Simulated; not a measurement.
# Pt4Ge4, r2SCAN: a self-consistent calculation at fixed positions

Program: an electronic-structure code (development build), plane waves with its own PAW datasets. The cell matches entry 2107071 of the Crystallography Open Database, at 1.047 times its volume per atom.

## Input

Lengths are in Å, energies in eV and positions fractional. Keys for the starting density, mixing and convergence are left out.

```yaml
crystal:
  lattice:
    - [5.806996, 0.0, 0.0]
    - [0.0, 3.753884, 0.0]
    - [0.0, 0.0, 6.177612]
  atoms:
    - { symbol: Pt, position: [0.9995, 0.25, 0.1908] }
    - { symbol: Pt, position: [0.5005, 0.75, 0.6908] }
    - { symbol: Pt, position: [0.4995, 0.25, 0.3092] }
    - { symbol: Pt, position: [0.0005, 0.75, 0.8092] }
    - { symbol: Ge, position: [0.185, 0.25, 0.59] }
    - { symbol: Ge, position: [0.315, 0.75, 0.09] }
    - { symbol: Ge, position: [0.685, 0.25, 0.91] }
    - { symbol: Ge, position: [0.815, 0.75, 0.41] }
kpoints:
  mp_grid: { grid: [3, 5, 3], shift: [0.0, 0.5, 0.0] }
magnetization:
  spin_polarized: false
scf:
  occupations: { method: gaussian, width: 0.098 }
  lower_state_search: "off"
hamiltonian:
  pseudopotentials: { kind: paw }
  xc: r2scan
basis:
  ecutwfc: 500
```

## Result

- Free energy: -67362.4409 eV per cell, -8420.3051 eV per atom (its zero depends on the PAW datasets)
- Energy extrapolated to zero smearing: -67362.4362 eV per cell
- Valence electrons: 128
- k-points at the start of the run: 12
- Spin: not polarised

Electrons near each atom are the smooth valence density's integral over a sphere (radii in Å: Pt 1.40, Ge 1.40). The spheres may overlap, only waves up to 11 Å⁻¹ are summed, and the values aren't ionic charges.

| Atom | Electrons |
|---|---|
| Pt 1 | 17.15 |
| Pt 2 | 17.15 |
| Pt 3 | 17.15 |
| Pt 4 | 17.15 |
| Ge 5 | 13.09 |
| Ge 6 | 13.09 |
| Ge 7 | 13.09 |
| Ge 8 | 13.09 |

Long-wave Fourier components of the smooth valence density, as its integral over the cell times exp(-iG·r), in electrons:

| h k l | d, Å | Re | Im |
|---|---|---|---|
| 1 0 1 | 4.231 | 4.91 | 0.00 |
| 1 0 -1 | 4.231 | 4.91 | 0.00 |
| 0 1 1 | 3.208 | -21.6 | 0.00 |
| 0 1 -1 | 3.208 | 21.6 | 0.00 |
| 0 0 2 | 3.089 | -16.3 | 0.00 |
| 2 0 0 | 2.904 | 16.3 | 0.00 |
| 1 1 1 | 2.808 | 28.7 | 0.00 |
| 1 1 -1 | 2.808 | 28.7 | 0.00 |
| 1 -1 1 | 2.808 | -28.7 | 0.00 |
| 1 -1 -1 | 2.808 | -28.7 | 0.00 |
| 1 0 2 | 2.727 | -30.1 | 0.00 |
| 1 0 -2 | 2.727 | 30.1 | 0.00 |
| 2 0 1 | 2.628 | 14.2 | 0.00 |
| 2 0 -1 | 2.628 | -14.2 | 0.00 |

This state isn't known to be the ground state.
